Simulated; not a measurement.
# Al2Pt2, a composed functional: a self-consistent calculation at fixed positions

Program: an electronic-structure code (development build), plane waves with its own PAW datasets. The cell is a known structure type with other elements put in, at an estimated volume. It was generated, and needn't be a real material.

## Input

Lengths are in Å, energies in eV and positions fractional. Keys for the starting density, mixing and convergence are left out.

```yaml
crystal:
  lattice:
    - [2.830968, 0.0, 0.0]
    - [-1.415484, 2.451703, 0.0]
    - [-1.415484, 0.817234, 8.526195]
  atoms:
    - { symbol: Al, position: [0.37457, 0.62543, 0.12371] }
    - { symbol: Al, position: [0.62543, 0.37457, 0.87629] }
    - { symbol: Pt, position: [0.8782, 0.1218, 0.6346] }
    - { symbol: Pt, position: [0.1218, 0.8782, 0.3654] }
kpoints:
  mp_grid: { grid: [7, 7, 2], shift: [0.0, 0.0, 0.0] }
magnetization:
  spin_polarized: false
scf:
  occupations: { method: fermi_dirac }
  lower_state_search: "off"
hamiltonian:
  pseudopotentials: { kind: paw }
  xc: { exchange: r2scan, correlation: pbe }
basis:
  ecutwfc: 500
```

## Result

- Free energy: -26152.3612 eV per cell, -6538.0903 eV per atom (its zero depends on the PAW datasets)
- Energy extrapolated to zero smearing: -26152.3263 eV per cell
- Valence electrons: 42
- k-points at the start of the run: 32
- Spin: not polarised

Electrons near each atom are the smooth valence density's integral over a sphere (radii in Å: Al 1.40, Pt 1.40). The spheres may overlap, only waves up to 11 Å⁻¹ are summed, and the values aren't ionic charges.

| Atom | Electrons |
|---|---|
| Al 1 | 2.40 |
| Al 2 | 2.40 |
| Pt 3 | 17.14 |
| Pt 4 | 17.14 |

Long-wave Fourier components of the smooth valence density, as its integral over the cell times exp(-iG·r), in electrons:

| h k l | d, Å | Re | Im |
|---|---|---|---|
| 0 0 1 | 8.526 | -18.8 | 0.00 |
| 0 0 2 | 4.263 | -3.34 | 0.00 |
| 0 0 3 | 2.842 | 16.6 | 0.00 |
| 1 0 0 | 2.441 | 12.4 | 0.00 |
| 1 -1 -1 | 2.441 | 12.4 | 0.00 |
| 0 1 0 | 2.441 | 12.4 | 0.00 |
| 1 0 -1 | 2.408 | 0.72 | 0.00 |
| 1 -1 0 | 2.408 | 0.72 | 0.00 |
| 0 1 1 | 2.408 | 0.72 | 0.00 |
| 0 1 -1 | 2.289 | -15.8 | 0.00 |
| 1 0 1 | 2.289 | -15.8 | 0.00 |
| 1 -1 -2 | 2.289 | -15.7 | 0.00 |
| 1 0 -2 | 2.211 | -11.8 | 0.00 |
| 1 -1 1 | 2.211 | -11.8 | 0.00 |

This state isn't known to be the ground state.
